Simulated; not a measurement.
# C2YbN2S2, PBE: a self-consistent calculation at fixed positions

Program: an electronic-structure code (development build), plane waves with its own PAW datasets. The cell is a known structure type with other elements put in, at an estimated volume. It was generated, and needn't be a real material.

## Input

Lengths are in Å, energies in eV and positions fractional. Keys for the starting density, mixing and convergence are left out.

```yaml
crystal:
  lattice:
    - [0.0, 3.98638396, 0.0]
    - [5.3641623, -1.99319198, 0.0]
    - [0.58402243, 0.0, -6.31953316]
  atoms:
    - { symbol: C, position: [0.2597, 0.5194, 0.7739] }
    - { symbol: C, position: [0.7403, 0.4806, 0.2261] }
    - { symbol: Yb, position: [0.0, 0.0, 0.0] }
    - { symbol: "N", position: [0.358, 0.716, 0.8362] }
    - { symbol: "N", position: [0.642, 0.284, 0.1638] }
    - { symbol: S, position: [0.1269, 0.2538, 0.6778] }
    - { symbol: S, position: [0.8731, 0.7462, 0.3222] }
kpoints:
  mp_grid: { grid: [5, 4, 3], shift: [0.5, 0.5, 0.0] }
magnetization:
  spin_polarized: true
scf:
  occupations: { method: cold, width: 0.0231 }
hamiltonian:
  pseudopotentials: { kind: paw }
  xc: pbe
basis:
  ecutwfc: 420
```

## Result

- Free energy: -16869.4965 eV per cell, -2409.9281 eV per atom (its zero depends on the PAW datasets)
- Energy extrapolated to zero smearing: -16869.4965 eV per cell
- Valence electrons: 54
- k-points at the start of the run: 30
- Spin: collinear, with every site's spin moment under 0.01 μB

Electrons near each atom are the smooth valence density's integral over a sphere (radii in Å: C 1.06, Yb 1.40, N 1.02, S 1.32). The spheres may overlap, only waves up to 11 Å⁻¹ are summed, and the values aren't ionic charges.

| Atom | Electrons |
|---|---|
| C 1 | 4.96 |
| C 2 | 4.96 |
| Yb 3 | 22.29 |
| N 4 | 5.35 |
| N 5 | 5.35 |
| S 6 | 5.89 |
| S 7 | 5.89 |

Long-wave Fourier components of the smooth valence density, as its integral over the cell times exp(-iG·r), in electrons:

| h k l | d, Å | Re | Im |
|---|---|---|---|
| 0 0 1 | 6.319 | 22.9 | 0.00 |
| 0 1 0 | 5.341 | 12.1 | 0.00 |
| 0 1 1 | 4.278 | 17.4 | 0.00 |
| 0 1 -1 | 3.906 | 17.8 | 0.00 |
| 1 0 0 | 3.735 | 18.0 | 0.00 |
| 1 -1 0 | 3.735 | 18.0 | 0.00 |
| 1 0 1 | 3.262 | 26.6 | 0.00 |
| 1 -1 -1 | 3.262 | 26.6 | 0.00 |
| 1 0 -1 | 3.171 | -0.03 | 0.00 |
| 1 -1 1 | 3.171 | -0.03 | 0.00 |
| 0 0 2 | 3.160 | 5.59 | 0.00 |
| 0 1 2 | 2.836 | 11.1 | 0.00 |
| 0 2 0 | 2.671 | 9.09 | 0.00 |
| 1 1 0 | 2.656 | 18.4 | 0.00 |

This state isn't known to be the ground state.
